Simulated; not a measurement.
# MnF3K, PBE: a self-consistent calculation at fixed positions

Program: an electronic-structure code (development build), plane waves with its own PAW datasets. The cell is strained, with displaced atoms. It was generated, and needn't be a real material.

## Input

Lengths are in Å, energies in eV and positions fractional. Keys for the starting density, mixing and convergence are left out.

```yaml
crystal:
  lattice:
    - [4.37942, 0.075043, 0.057138]
    - [0.075043, 4.244909, -0.088685]
    - [0.057138, -0.088685, 4.200667]
  atoms:
    - { symbol: Mn, position: [0.509181, 0.516723, 0.48156] }
    - { symbol: F, position: [0.988, 0.493426, 0.485708] }
    - { symbol: F, position: [0.487986, 0.973474, 0.527109] }
    - { symbol: F, position: [0.482918, 0.525804, 0.965359] }
    - { symbol: K, position: [0.999304, 0.996085, 0.999387] }
kpoints:
  mp_grid: { grid: [4, 4, 4], shift: [0.0, 0.0, 0.5] }
magnetization:
  spin_polarized: false
scf:
  occupations: { method: fermi_dirac }
  lower_state_search: "off"
hamiltonian:
  pseudopotentials: { kind: paw }
  xc: pbe
basis:
  ecutwfc: 420
```

## Result

- Free energy: -7863.0289 eV per cell, -1572.6058 eV per atom (its zero depends on the PAW datasets)
- Energy extrapolated to zero smearing: -7862.9013 eV per cell
- Valence electrons: 45
- k-points at the start of the run: 32
- Spin: not polarised

Electrons near each atom are the smooth valence density's integral over a sphere (radii in Å: Mn 1.40, F 0.96, K 1.40). The spheres may overlap, only waves up to 11 Å⁻¹ are summed, and the values aren't ionic charges.

| Atom | Electrons |
|---|---|
| Mn 1 | 14.31 |
| F 2 | 6.67 |
| F 3 | 6.69 |
| F 4 | 6.68 |
| K 5 | 7.81 |

Long-wave Fourier components of the smooth valence density, as its integral over the cell times exp(-iG·r), in electrons:

| h k l | d, Å | Re | Im |
|---|---|---|---|
| 1 0 0 | 4.376 | -11.9 | 0.06 |
| 0 1 0 | 4.240 | -11.9 | 3.23 |
| 0 0 1 | 4.197 | -11.8 | 0.49 |
| 1 1 0 | 3.101 | 10.2 | -3.89 |
| 1 0 1 | 3.072 | 10.4 | -2.60 |
| 0 1 -1 | 3.049 | 10.4 | -2.24 |
| 1 -1 0 | 2.992 | 9.67 | 2.17 |
| 1 0 -1 | 2.988 | 9.55 | 0.23 |
| 0 1 1 | 2.921 | 9.64 | 0.67 |
| 1 1 -1 | 2.508 | 9.42 | 3.46 |
| 1 -1 1 | 2.495 | 8.95 | 0.06 |
| 1 1 1 | 2.480 | 9.37 | 2.74 |
| 1 -1 -1 | 2.382 | 9.11 | 0.86 |
| 2 0 0 | 2.188 | 24.5 | 1.32 |

This state isn't known to be the ground state.
